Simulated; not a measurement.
# Ba2YCu3O7, PBE +U: a self-consistent calculation at fixed positions

Program: an electronic-structure code (development build), plane waves with its own PAW datasets. The cell matches entry 1008353 of the Crystallography Open Database, at 0.982 times its volume per atom.

## Input

Lengths are in Å, energies in eV and positions fractional. Keys for the starting density, mixing and convergence are left out.

```yaml
crystal:
  lattice:
    - [3.79686134, 0.0, 0.0]
    - [0.0, 3.8615704, 0.0]
    - [0.0, 0.0, 11.6060821]
  atoms:
    - { symbol: Ba, position: [0.5, 0.5, 0.1839] }
    - { symbol: Ba, position: [0.5, 0.5, 0.8161] }
    - { symbol: "Y", position: [0.5, 0.5, 0.5] }
    - { symbol: Cu, position: [0.0, 0.0, 0.0], spin: 1.0 }
    - { symbol: Cu, position: [0.0, 0.0, 0.3547], spin: -1.0 }
    - { symbol: Cu, position: [0.0, 0.0, 0.6453], spin: 1.0 }
    - { symbol: O, position: [0.0, 0.0, 0.1581] }
    - { symbol: O, position: [0.0, 0.0, 0.8419] }
    - { symbol: O, position: [0.5, 0.0, 0.3779] }
    - { symbol: O, position: [0.5, 0.0, 0.6221] }
    - { symbol: O, position: [0.0, 0.5, 0.3776] }
    - { symbol: O, position: [0.0, 0.5, 0.6224] }
    - { symbol: O, position: [0.0, 0.5, 0.0] }
kpoints:
  mp_grid: { grid: [5, 5, 2], shift: [0.5, 0.5, 0.0] }
magnetization:
  spin_polarized: true
scf:
  occupations: { method: gaussian, width: 0.2741 }
hamiltonian:
  pseudopotentials: { kind: paw }
  xc: pbe
  hubbard:
    projectors: all-electron-ortho-atomic
    sites: [{ species: Cu, l: d, u_eff: 3.08 }]
basis:
  ecutwfc: 420
```

## Result

- Free energy: -39599.2416 eV per cell, -3046.0955 eV per atom (its zero depends on the PAW datasets)
- Energy extrapolated to zero smearing: -39599.1653 eV per cell
- Valence electrons: 130
- k-points at the start of the run: 18
- Spin: collinear
- Total spin moment of the cell: about 0.1 μB

Electrons near each atom are the smooth valence density's integral over a sphere (radii in Å: Ba 1.40, Y 1.40, Cu 1.40, O 0.95). The spheres may overlap, only waves up to 11 Å⁻¹ are summed, and the values aren't ionic charges. The spin moments are the program's own, from other spheres that don't overlap.

| Atom | Electrons | Spin moment, μB |
|---|---|---|
| Ba 1 | 7.39 | 0.00 |
| Ba 2 | 7.39 | 0.00 |
| Y 3 | 9.01 | 0.00 |
| Cu 4 | 19.52 | 0.02 |
| Cu 5 | 19.25 | -0.23 |
| Cu 6 | 19.25 | 0.23 |
| O 7 | 5.64 | 0.00 |
| O 8 | 5.64 | 0.01 |
| O 9 | 5.69 | -0.04 |
| O 10 | 5.69 | 0.04 |
| O 11 | 5.69 | -0.04 |
| O 12 | 5.69 | 0.04 |
| O 13 | 5.60 | 0.00 |

Long-wave Fourier components of the smooth valence density, as its integral over the cell times exp(-iG·r), in electrons:

| h k l | d, Å | Re | Im |
|---|---|---|---|
| 0 0 1 | 11.606 | -11.7 | 0.00 |
| 0 0 2 | 5.803 | 9.25 | 0.00 |
| 0 0 3 | 3.869 | 37.3 | 0.00 |
| 0 1 0 | 3.862 | 35.8 | 0.00 |
| 1 0 0 | 3.797 | 46.2 | 0.00 |
| 0 1 1 | 3.664 | -0.45 | 0.00 |
| 0 1 -1 | 3.664 | -0.45 | 0.00 |
| 1 0 1 | 3.609 | 9.63 | 0.00 |
| 1 0 -1 | 3.609 | 9.63 | 0.00 |
| 0 1 2 | 3.215 | -1.59 | 0.00 |
| 0 1 -2 | 3.215 | -1.59 | 0.00 |
| 1 0 2 | 3.177 | 7.70 | 0.00 |
| 1 0 -2 | 3.177 | 7.70 | 0.00 |
| 0 0 4 | 2.901 | -25.3 | 0.00 |

This state isn't known to be the ground state.
